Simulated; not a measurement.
# S4Li2Nb2, r2SCAN: a self-consistent calculation at fixed positions

Program: an electronic-structure code (development build), plane waves with its own PAW datasets. The cell is disordered. It was generated, and needn't be a real material.

## Input

Lengths are in Å, energies in eV and positions fractional. Keys for the starting density, mixing and convergence are left out.

```yaml
crystal:
  lattice:
    - [5.027667, -0.16429, -0.654439]
    - [-0.175151, 5.504881, 0.09615]
    - [-0.106767, 0.737866, 4.934427]
  atoms:
    - { symbol: S, position: [0.44334, 0.531017, 0.774592] }
    - { symbol: S, position: [0.231126, 0.927768, 0.495333] }
    - { symbol: S, position: [0.163106, 0.134804, 0.908125] }
    - { symbol: S, position: [0.820028, 0.970795, 0.610119] }
    - { symbol: Li, position: [0.833882, 0.392838, 0.598069] }
    - { symbol: Li, position: [0.71565, 0.231333, 0.096947] }
    - { symbol: Nb, position: [0.038106, 0.649691, 0.006183] }
    - { symbol: Nb, position: [0.566931, 0.743734, 0.231729] }
kpoints:
  mp_grid: { grid: [4, 4, 4], shift: [0.5, 0.5, 0.0] }
magnetization:
  spin_polarized: false
scf:
  occupations: { method: gaussian, width: 0.0204 }
  lower_state_search: "off"
hamiltonian:
  pseudopotentials: { kind: paw }
  xc: r2scan
basis:
  ecutwfc: 500
```

## Result

- Free energy: -13158.7218 eV per cell, -1644.8402 eV per atom (its zero depends on the PAW datasets)
- Energy extrapolated to zero smearing: -13158.7215 eV per cell
- Valence electrons: 56
- k-points at the start of the run: 32
- Spin: not polarised

Electrons near each atom are the smooth valence density's integral over a sphere (radii in Å: S 1.32, Li 1.40, Nb 1.40). The spheres may overlap, only waves up to 11 Å⁻¹ are summed, and the values aren't ionic charges.

| Atom | Electrons |
|---|---|
| S 1 | 5.34 |
| S 2 | 5.30 |
| S 3 | 5.33 |
| S 4 | 5.53 |
| Li 5 | 3.07 |
| Li 6 | 2.86 |
| Nb 7 | 11.23 |
| Nb 8 | 11.26 |

Long-wave Fourier components of the smooth valence density, as the integral over the cell of the density times exp(-iG·r), in electrons:

| h k l | d, Å | Re | Im |
|---|---|---|---|
| 0 1 0 | 5.428 | -0.91 | 15.1 |
| 1 0 0 | 5.008 | 1.77 | 0.36 |
| 0 0 1 | 4.870 | 7.57 | -0.89 |
| 0 1 1 | 3.947 | 0.72 | 2.49 |
| 1 0 -1 | 3.775 | 1.31 | -9.81 |
| 1 -1 0 | 3.760 | 0.75 | 1.78 |
| 1 1 0 | 3.606 | 1.21 | -3.68 |
| 0 1 -1 | 3.370 | -14.8 | 3.35 |
| 1 -1 -1 | 3.350 | -6.61 | -5.31 |
| 1 0 1 | 3.263 | 8.44 | 3.35 |
| 1 1 1 | 2.899 | -8.55 | 9.54 |
| 1 1 -1 | 2.897 | 1.76 | 1.52 |
| 0 2 0 | 2.714 | -4.34 | -5.47 |
| 1 -1 1 | 2.704 | 0.80 | -1.09 |

This state isn't known to be the ground state.
